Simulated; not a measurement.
# Gd2Pd2K2O6F, PBE: a self-consistent calculation at fixed positions

Program: an electronic-structure code (development build), plane waves with its own PAW datasets. The cell is a crystal's, with a point defect. It was generated, and needn't be a real material.

## Input

Lengths are in Å, energies in eV and positions fractional. Keys for the starting density, mixing and convergence are left out.

```yaml
crystal:
  lattice:
    - [-0.013072, 3.937891, 0.028657]
    - [6.570226, -1.990714, 0.057956]
    - [1.760135, -0.058068, -7.150442]
  atoms:
    - { symbol: Gd, position: [0.654122, 0.306246, 0.927102] }
    - { symbol: Gd, position: [0.401283, 0.710488, 0.071174] }
    - { symbol: Pd, position: [0.959676, 0.006957, 0.222783] }
    - { symbol: Pd, position: [0.994314, 0.983797, 0.784032] }
    - { symbol: K, position: [0.403062, 0.733822, 0.558532] }
    - { symbol: K, position: [0.651942, 0.297911, 0.401061] }
    - { symbol: O, position: [0.801957, 0.648714, 0.85349] }
    - { symbol: O, position: [0.149488, 0.328082, 0.1443] }
    - { symbol: O, position: [0.534887, 0.984823, 0.802739] }
    - { symbol: O, position: [0.522444, 0.995546, 0.226028] }
    - { symbol: O, position: [0.117684, 0.266184, 0.736093] }
    - { symbol: O, position: [0.822582, 0.687501, 0.265492] }
    - { symbol: F, position: [0.09757, 0.01656, 0.999704] }
kpoints:
  mp_grid: { grid: [5, 3, 3], shift: [0.5, 0.0, 0.0] }
magnetization:
  spin_polarized: false
scf:
  occupations: { method: fermi_dirac }
  lower_state_search: "off"
hamiltonian:
  pseudopotentials: { kind: paw }
  xc: pbe
basis:
  ecutwfc: 420
```

## Result

- Free energy: -39882.7101 eV per cell, -3067.9008 eV per atom (its zero depends on the PAW datasets)
- Energy extrapolated to zero smearing: -39881.9089 eV per cell
- Valence electrons: 133
- k-points at the start of the run: 23
- Spin: not polarised

Electrons near each atom are the smooth valence density's integral over a sphere (radii in Å: Gd 1.40, Pd 1.40, K 1.40, O 0.95, F 0.96). The spheres may overlap, only waves up to 11 Å⁻¹ are summed, and the values aren't ionic charges.

| Atom | Electrons |
|---|---|
| Gd 1 | 15.89 |
| Gd 2 | 15.95 |
| Pd 3 | 18.82 |
| Pd 4 | 18.95 |
| K 5 | 7.90 |
| K 6 | 7.93 |
| O 7 | 5.64 |
| O 8 | 5.62 |
| O 9 | 5.79 |
| O 10 | 5.87 |
| O 11 | 5.72 |
| O 12 | 5.64 |
| F 13 | 7.19 |

Long-wave Fourier components of the smooth valence density, as its integral over the cell times exp(-iG·r), in electrons:

| h k l | d, Å | Re | Im |
|---|---|---|---|
| 0 0 1 | 7.169 | 36.6 | -1.95 |
| 0 1 0 | 6.391 | 28.9 | 0.90 |
| 0 1 1 | 5.425 | 12.4 | -0.34 |
| 0 1 -1 | 4.307 | -0.11 | -1.91 |
| 1 -1 0 | 3.766 | 14.7 | 5.11 |
| 1 0 0 | 3.760 | 6.17 | 8.56 |
| 0 0 2 | 3.584 | -18.1 | 4.52 |
| 0 1 2 | 3.484 | -11.9 | 0.95 |
| 1 -1 -1 | 3.452 | -2.16 | -1.98 |
| 1 0 1 | 3.405 | 1.67 | 2.18 |
| 1 0 -1 | 3.259 | 1.82 | -2.50 |
| 1 -1 1 | 3.228 | 12.3 | -0.27 |
| 0 2 1 | 3.203 | -2.40 | -0.03 |
| 0 2 0 | 3.195 | -1.38 | 2.32 |

This state isn't known to be the ground state.
